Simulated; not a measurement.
# Li8Sn4Cu4, PBE: a self-consistent calculation at fixed positions

Program: an electronic-structure code (development build), plane waves with its own PAW datasets. The cell is strained, with displaced atoms. It was generated, and needn't be a real material.

## Input

Lengths are in Å, energies in eV and positions fractional. Keys for the starting density, mixing and convergence are left out.

```yaml
crystal:
  lattice:
    - [-3.222795, 6.406792, 3.196417]
    - [3.204292, -3.218445, 6.404428]
    - [3.219051, 3.20786, -0.012672]
  atoms:
    - { symbol: Li, position: [0.246047, 0.399824, 0.866939] }
    - { symbol: Li, position: [0.248675, 0.859677, 0.354113] }
    - { symbol: Li, position: [0.742014, 0.126393, 0.645569] }
    - { symbol: Li, position: [0.761404, 0.613049, 0.082853] }
    - { symbol: Sn, position: [0.97187, 0.989727, 0.98643] }
    - { symbol: Sn, position: [0.008695, 0.492421, 0.515816] }
    - { symbol: Sn, position: [0.518191, 0.760254, 0.759397] }
    - { symbol: Sn, position: [0.512644, 0.279074, 0.237363] }
    - { symbol: Cu, position: [0.384282, 0.555963, 0.349787] }
    - { symbol: Cu, position: [0.376673, 0.062628, 0.760369] }
    - { symbol: Cu, position: [0.874748, 0.321217, 0.105245] }
    - { symbol: Cu, position: [0.880781, 0.806997, 0.565047] }
    - { symbol: Li, position: [0.102368, 0.180459, 0.453132] }
    - { symbol: Li, position: [0.124224, 0.694516, 0.908413] }
    - { symbol: Li, position: [0.60262, 0.939603, 0.223537] }
    - { symbol: Li, position: [0.627621, 0.425446, 0.700709] }
kpoints:
  mp_grid: { grid: [3, 3, 4], shift: [0.0, 0.0, 0.5] }
magnetization:
  spin_polarized: false
scf:
  occupations: { method: fermi_dirac }
  lower_state_search: "off"
hamiltonian:
  pseudopotentials: { kind: paw }
  xc: pbe
basis:
  ecutwfc: 420
```

## Result

- Free energy: -52239.5383 eV per cell, -3264.9711 eV per atom (its zero depends on the PAW datasets)
- Energy extrapolated to zero smearing: -52239.4712 eV per cell
- Valence electrons: 156
- k-points at the start of the run: 18
- Spin: not polarised

Electrons near each atom are the smooth valence density's integral over a sphere (radii in Å: Li 1.40, Sn 1.40, Cu 1.40). The spheres may overlap, only waves up to 11 Å⁻¹ are summed, and the values aren't ionic charges.

| Atom | Electrons |
|---|---|
| Li 1 | 2.70 |
| Li 2 | 2.66 |
| Li 3 | 2.70 |
| Li 4 | 2.76 |
| Sn 5 | 12.29 |
| Sn 6 | 12.34 |
| Sn 7 | 12.30 |
| Sn 8 | 12.35 |
| Cu 9 | 18.44 |
| Cu 10 | 18.29 |
| Cu 11 | 18.43 |
| Cu 12 | 18.45 |
| Li 13 | 2.76 |
| Li 14 | 2.81 |
| Li 15 | 2.83 |
| Li 16 | 2.90 |

Long-wave Fourier components of the smooth valence density, as the integral over the cell of the density times exp(-iG·r), in electrons:

| h k l | d, Å | Re | Im |
|---|---|---|---|
| 0 1 0 | 7.728 | -3.58 | 0.53 |
| 1 0 0 | 7.410 | -0.33 | 4.46 |
| 1 -1 0 | 5.893 | 0.85 | -0.20 |
| 1 1 0 | 4.931 | 0.60 | 2.27 |
| 0 0 1 | 4.352 | -9.20 | 2.56 |
| 1 0 1 | 4.337 | 7.46 | 5.60 |
| 1 -1 1 | 3.874 | 2.42 | 2.58 |
| 0 1 1 | 3.873 | -5.77 | 7.29 |
| 0 2 0 | 3.864 | 2.40 | 8.39 |
| 0 1 -1 | 3.716 | 32.5 | -54.0 |
| 2 0 0 | 3.705 | 33.5 | 53.5 |
| 1 -2 0 | 3.705 | 27.2 | -52.8 |
| 1 1 1 | 3.696 | 24.6 | -55.5 |
| 2 -1 0 | 3.598 | -1.42 | 1.29 |

This state isn't known to be the ground state.
